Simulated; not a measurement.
# PdI, r2SCAN: a self-consistent calculation at fixed positions

Program: an electronic-structure code (development build), plane waves with its own PAW datasets. The cell is a known structure type with other elements put in, at an estimated volume. It was generated, and needn't be a real material.

## Input

Lengths are in Å, energies in eV and positions fractional. Keys for the starting density, mixing and convergence are left out.

```yaml
crystal:
  lattice:
    - [0.0, 2.79736077, 2.79736077]
    - [2.79736077, 0.0, 2.79736077]
    - [2.79736077, 2.79736077, 0.0]
  atoms:
    - { symbol: Pd, position: [0.0, 0.0, 0.0] }
    - { symbol: I, position: [0.5, 0.5, 0.5] }
kpoints:
  mp_grid: { grid: [6, 6, 6], shift: [0.0, 0.0, 0.0] }
magnetization:
  spin_polarized: false
scf:
  occupations: { method: fermi_dirac, width: 0.0408 }
  lower_state_search: "off"
hamiltonian:
  pseudopotentials: { kind: paw }
  xc: r2scan
basis:
  ecutwfc: 500
```

## Result

- Free energy: -14513.7527 eV per cell, -7256.8764 eV per atom (its zero depends on the PAW datasets)
- Energy extrapolated to zero smearing: -14513.7443 eV per cell
- Valence electrons: 35
- k-points at the start of the run: 16
- Spin: not polarised

Electrons near each atom are the smooth valence density's integral over a sphere (radii in Å: Pd 1.40, I 1.40). The spheres may overlap, only waves up to 11 Å⁻¹ are summed, and the values aren't ionic charges.

| Atom | Electrons |
|---|---|
| Pd 1 | 17.32 |
| I 2 | 15.18 |

Long-wave Fourier components of the smooth valence density, as its integral over the cell times exp(-iG·r), in electrons:

| h k l | d, Å | Re | Im |
|---|---|---|---|
| 0 0 1 | 3.230 | 1.66 | 0.00 |
| 0 1 0 | 3.230 | 1.66 | 0.00 |
| 1 0 0 | 3.230 | 1.66 | 0.00 |
| 1 1 1 | 3.230 | 1.66 | 0.00 |
| 0 1 1 | 2.797 | 20.5 | 0.00 |
| 1 0 1 | 2.797 | 20.5 | 0.00 |
| 1 1 0 | 2.797 | 20.5 | 0.00 |
| 0 1 -1 | 1.978 | 13.7 | 0.00 |
| 1 0 -1 | 1.978 | 13.7 | 0.00 |
| 1 1 2 | 1.978 | 13.7 | 0.00 |
| 1 2 1 | 1.978 | 13.7 | 0.00 |
| 1 -1 0 | 1.978 | 13.7 | 0.00 |
| 2 1 1 | 1.978 | 13.7 | 0.00 |
| 0 1 2 | 1.687 | 0.46 | 0.00 |

This state isn't known to be the ground state.
